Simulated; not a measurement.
# Ag2Se4Fe2, PBEsol: a self-consistent calculation at fixed positions

Program: an electronic-structure code (development build), plane waves with its own PAW datasets. The cell is a known structure type with other elements put in, at an estimated volume. It was generated, and needn't be a real material.

## Input

Lengths are in Å, energies in eV and positions fractional. Keys for the starting density, mixing and convergence are left out.

```yaml
crystal:
  lattice:
    - [0.0, 5.971739, 0.0]
    - [5.971739, 0.0, 0.0]
    - [2.985869, 2.985869, -5.433649]
  atoms:
    - { symbol: Ag, position: [0.0, 0.0, 0.0] }
    - { symbol: Ag, position: [0.75, 0.25, 0.5] }
    - { symbol: Se, position: [0.375, 0.415, 0.75] }
    - { symbol: Se, position: [0.585, 0.125, 0.25] }
    - { symbol: Se, position: [0.875, 0.835, 0.75] }
    - { symbol: Se, position: [0.165, 0.625, 0.25] }
    - { symbol: Fe, position: [0.5, 0.5, 0.0] }
    - { symbol: Fe, position: [0.25, 0.75, 0.5] }
kpoints:
  mp_grid: { grid: [4, 4, 4], shift: [0.0, 0.0, 0.0] }
magnetization:
  spin_polarized: false
scf:
  occupations: { method: fermi_dirac }
  lower_state_search: "off"
hamiltonian:
  pseudopotentials: { kind: paw }
  xc: pbesol
basis:
  ecutwfc: 420
```

## Result

- Free energy: -45638.1202 eV per cell, -5704.7650 eV per atom (its zero depends on the PAW datasets)
- Energy extrapolated to zero smearing: -45637.9570 eV per cell
- Valence electrons: 134
- k-points at the start of the run: 13
- Spin: not polarised

Electrons near each atom are the smooth valence density's integral over a sphere (radii in Å: Ag 1.40, Se 1.40, Fe 1.40). The spheres may overlap, only waves up to 11 Å⁻¹ are summed, and the values aren't ionic charges.

| Atom | Electrons |
|---|---|
| Ag 1 | 18.00 |
| Ag 2 | 18.00 |
| Se 3 | 15.02 |
| Se 4 | 15.02 |
| Se 5 | 15.02 |
| Se 6 | 15.02 |
| Fe 7 | 15.63 |
| Fe 8 | 15.63 |

Long-wave Fourier components of the smooth valence density, as the integral over the cell of the density times exp(-iG·r), in electrons:

| h k l | d, Å | Re | Im |
|---|---|---|---|
| 0 1 0 | 5.234 | -2.60 | 2.60 |
| 0 1 1 | 5.234 | -2.60 | -2.60 |
| 1 0 0 | 5.234 | -2.60 | -2.60 |
| 1 0 1 | 5.234 | -2.60 | 2.60 |
| 1 1 0 | 3.334 | 51.1 | 44.7 |
| 1 1 2 | 3.334 | 51.1 | -44.7 |
| 1 -1 1 | 3.334 | 51.1 | 44.7 |
| 1 -1 -1 | 3.334 | 51.1 | -44.7 |
| 0 1 2 | 3.097 | 5.22 | -5.22 |
| 0 1 -1 | 3.097 | 5.22 | 5.22 |
| 1 0 2 | 3.097 | 5.22 | 5.22 |
| 1 0 -1 | 3.097 | 5.22 | -5.22 |
| 0 2 1 | 2.986 | 7.33 | 0.00 |
| 2 0 1 | 2.986 | 7.33 | 0.00 |

This state isn't known to be the ground state. Spin polarisation was switched off, and a magnetic state may lie much lower.
